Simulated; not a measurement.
# Ir3SmB2, PBE: a self-consistent calculation at fixed positions

Program: an electronic-structure code (development build), plane waves with its own PAW datasets. The cell is a known structure type with other elements put in, at an estimated volume. It was generated, and needn't be a real material.

## Input

Lengths are in Å, energies in eV and positions fractional. Keys for the starting density, mixing and convergence are left out.

```yaml
crystal:
  lattice:
    - [2.76252363, 4.78483097, 0.0]
    - [-2.76252363, 4.78483097, 0.0]
    - [0.0, 0.0, 3.2734542]
  atoms:
    - { symbol: Ir, position: [0.5, 0.5, 0.5], spin: 1.0 }
    - { symbol: Ir, position: [0.5, 0.0, 0.5], spin: 1.0 }
    - { symbol: Ir, position: [0.0, 0.5, 0.5], spin: 1.0 }
    - { symbol: Sm, position: [0.0, 0.0, 0.0], spin: 5.0 }
    - { symbol: B, position: [0.3333, 0.3334, 0.0], spin: 0.0 }
    - { symbol: B, position: [0.6666, 0.6667, 0.0], spin: 0.0 }
kpoints:
  mp_grid: { grid: [4, 4, 6], shift: [0.0, 0.0, 0.5] }
magnetization:
  spin_polarized: true
scf:
  occupations: { method: gaussian, width: 0.0124 }
hamiltonian:
  pseudopotentials: { kind: paw }
  xc: pbe
basis:
  ecutwfc: 420
```

## Result

- Free energy: -44365.5360 eV per cell, -7394.2560 eV per atom (its zero depends on the PAW datasets)
- Energy extrapolated to zero smearing: -44365.5357 eV per cell
- Valence electrons: 73
- k-points at the start of the run: 48 (the crystal's symmetry wasn't imposed)
- Spin: collinear
- Total spin moment of the cell: about 5.5 μB

Electrons near each atom are the smooth valence density's integral over a sphere (radii in Å: Ir 1.40, Sm 1.40, B 1.15). The spheres may overlap, only waves up to 11 Å⁻¹ are summed, and the values aren't ionic charges. The spin moments are the program's own, from other spheres that don't overlap.

| Atom | Electrons | Spin moment, μB |
|---|---|---|
| Ir 1 | 16.16 | -0.06 |
| Ir 2 | 16.16 | -0.06 |
| Ir 3 | 16.16 | -0.06 |
| Sm 4 | 13.76 | 5.46 |
| B 5 | 2.92 | 0.00 |
| B 6 | 2.92 | 0.00 |

Long-wave Fourier components of the smooth valence density, as its integral over the cell times exp(-iG·r), in electrons:

| h k l | d, Å | Re | Im |
|---|---|---|---|
| 0 1 0 | 4.785 | -3.61 | 0.00 |
| 1 0 0 | 4.785 | -3.61 | 0.00 |
| 1 1 0 | 4.785 | -3.61 | 0.00 |
| 0 0 1 | 3.273 | -19.8 | 0.00 |
| 1 -1 0 | 2.763 | 0.96 | 0.00 |
| 1 2 0 | 2.763 | 0.96 | 0.00 |
| 2 1 0 | 2.763 | 0.96 | 0.00 |
| 0 1 1 | 2.702 | 15.5 | 0.00 |
| 0 1 -1 | 2.702 | 15.5 | 0.00 |
| 1 0 1 | 2.702 | 15.5 | 0.00 |
| 1 0 -1 | 2.702 | 15.5 | 0.00 |
| 1 1 1 | 2.702 | 15.5 | 0.00 |
| 1 1 -1 | 2.702 | 15.5 | 0.00 |
| 0 2 0 | 2.392 | 28.5 | 0.00 |

This state isn't known to be the ground state. An open f shell has many self-consistent states, and a run often ends in a higher one.
